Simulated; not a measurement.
# O2TmRb, r2SCAN +U with spin-orbit coupling: a self-consistent calculation at fixed positions

Program: an electronic-structure code (development build), plane waves with its own PAW datasets. The cell is a known structure type with other elements put in, at an estimated volume. It was generated, and needn't be a real material.

## Input

Lengths are in Å, energies in eV and positions fractional. Keys for the starting density, mixing and convergence are left out.

```yaml
crystal:
  lattice:
    - [3.422174, 0.0, 0.0]
    - [-1.711087, 2.963692, 0.0]
    - [-1.711087, 0.987897, 6.414514]
  atoms:
    - { symbol: O, position: [0.223, 0.777, 0.669] }
    - { symbol: O, position: [0.777, 0.223, 0.331] }
    - { symbol: Tm, position: [0.5, 0.5, 0.5], spin: 2, spin_axis: [-0.25493, 0.14719, 0.95569] }
    - { symbol: Rb, position: [0.0, 0.0, 0.0] }
kpoints:
  mp_grid: { grid: [6, 6, 3], shift: [0.0, 0.0, 0.5] }
magnetization:
  noncollinear: true
  spin_orbit: true
scf:
  occupations: { method: fermi_dirac }
hamiltonian:
  pseudopotentials: { kind: paw_fr }
  xc: r2scan
  hubbard:
    projectors: all-electron-ortho-atomic
    sites: [{ species: Tm, l: f, u_eff: 2.02 }]
basis:
  ecutwfc: 500
```

## Result

- Free energy: -17317.2147 eV per cell, -4329.3037 eV per atom (its zero depends on the PAW datasets)
- Energy extrapolated to zero smearing: -17317.2147 eV per cell
- Valence electrons: 44
- k-points at the start of the run: 56
- Spin: spinor wavefunctions
- Total spin moment of the cell: about (-0.5, 0.3, 1.9) μB

Electrons near each atom are the smooth valence density's integral over a sphere (radii in Å: O 0.95, Tm 1.40, Rb 1.40). The spheres may overlap, only waves up to 11 Å⁻¹ are summed, and the values aren't ionic charges. The spin moments are the program's own, under a smooth weight round each atom that overlaps its neighbours', so an atom can show some of a neighbour's spin and they needn't add up to the total.

| Atom | Electrons | Spin moment (x, y, z), μB |
|---|---|---|
| O 1 | 5.73 | -0.01, 0.01, 0.05 |
| O 2 | 5.73 | -0.01, 0.01, 0.05 |
| Tm 3 | 20.94 | -0.48, 0.27, 1.78 |
| Rb 4 | 7.53 | 0.00, 0.00, 0.00 |

Eigenvalues of the Hubbard occupation matrices (spin and orbital together):

- Tm 3 4f: 0.02 0.04 1.00 1.00 1.00 1.00 1.00 1.00 1.00 1.00 1.00 1.00 1.00 1.00

Long-wave Fourier components of the smooth valence density, as its integral over the cell times exp(-iG·r), in electrons:

| h k l | d, Å | Re | Im |
|---|---|---|---|
| 0 0 1 | 6.415 | -19.0 | 0.00 |
| 0 0 2 | 3.207 | 15.6 | 0.00 |
| 0 1 0 | 2.929 | -9.79 | 0.00 |
| 1 0 0 | 2.929 | -9.78 | 0.00 |
| 1 -1 -1 | 2.929 | -9.79 | 0.00 |
| 0 1 1 | 2.832 | 10.6 | 0.00 |
| 1 0 -1 | 2.832 | 10.6 | 0.00 |
| 1 -1 0 | 2.832 | 10.6 | 0.00 |
| 0 1 -1 | 2.523 | 23.5 | 0.00 |
| 1 0 1 | 2.523 | 23.5 | 0.00 |
| 1 -1 -2 | 2.523 | 23.5 | 0.00 |
| 0 1 2 | 2.348 | -4.93 | 0.00 |
| 1 0 -2 | 2.348 | -4.94 | 0.00 |
| 1 -1 1 | 2.348 | -4.92 | 0.00 |

This state isn't known to be the ground state. An open f shell has many self-consistent states, and a run often ends in a higher one.
